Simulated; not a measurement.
# Li6Hg, PBE: a self-consistent calculation at fixed positions

Program: an electronic-structure code (development build), plane waves with its own PAW datasets. The cell is a crystal's, with a point defect. It was generated, and needn't be a real material.

## Input

Lengths are in Å, energies in eV and positions fractional. Keys for the starting density, mixing and convergence are left out.

```yaml
crystal:
  lattice:
    - [-3.176757, -0.016065, 3.248502]
    - [3.207678, -0.033704, 3.279423]
    - [-0.017639, 6.65278, -0.049768]
  atoms:
    - { symbol: Li, position: [0.021151, 0.528884, 0.236085] }
    - { symbol: Li, position: [0.487553, 0.022802, 0.773663] }
    - { symbol: Li, position: [0.963571, 0.489906, 0.762133] }
    - { symbol: Li, position: [0.466303, 0.978061, 0.237119] }
    - { symbol: Hg, position: [0.970417, 0.966392, 0.991642] }
    - { symbol: Li, position: [0.988637, 0.004619, 0.488195] }
    - { symbol: Li, position: [0.471186, 0.472626, 0.002475] }
kpoints:
  mp_grid: { grid: [4, 4, 3], shift: [0.0, 0.5, 0.0] }
magnetization:
  spin_polarized: false
scf:
  occupations: { method: fermi_dirac }
  lower_state_search: "off"
hamiltonian:
  pseudopotentials: { kind: paw }
  xc: pbe
basis:
  ecutwfc: 420
```

## Result

- Free energy: -15042.0741 eV per cell, -2148.8677 eV per atom (its zero depends on the PAW datasets)
- Energy extrapolated to zero smearing: -15042.0314 eV per cell
- Valence electrons: 38
- k-points at the start of the run: 24
- Spin: not polarised

Electrons near each atom are the smooth valence density's integral over a sphere (radii in Å: Li 1.40, Hg 1.40). The spheres may overlap, only waves up to 11 Å⁻¹ are summed, and the values aren't ionic charges.

| Atom | Electrons |
|---|---|
| Li 1 | 2.63 |
| Li 2 | 2.65 |
| Li 3 | 2.61 |
| Li 4 | 2.61 |
| Hg 5 | 18.65 |
| Li 6 | 2.49 |
| Li 7 | 2.58 |

Long-wave Fourier components of the smooth valence density, as its integral over the cell times exp(-iG·r), in electrons:

| h k l | d, Å | Re | Im |
|---|---|---|---|
| 0 0 1 | 6.652 | 19.1 | 0.70 |
| 0 1 0 | 4.586 | 15.9 | 3.22 |
| 1 0 0 | 4.542 | 15.8 | 2.28 |
| 0 1 -1 | 3.801 | 9.61 | 2.22 |
| 1 0 -1 | 3.763 | 11.4 | 1.57 |
| 0 1 1 | 3.751 | 11.3 | 3.38 |
| 1 0 1 | 3.740 | 9.04 | 2.72 |
| 0 0 2 | 3.326 | 9.70 | 1.85 |
| 1 1 0 | 3.264 | 8.70 | 5.42 |
| 1 -1 0 | 3.192 | 9.43 | -1.09 |
| 1 1 -1 | 2.948 | 10.3 | 4.92 |
| 1 1 1 | 2.913 | 10.3 | 5.51 |
| 1 -1 1 | 2.884 | 11.6 | -0.04 |
| 1 -1 -1 | 2.872 | 10.7 | -1.12 |

This state isn't known to be the ground state.
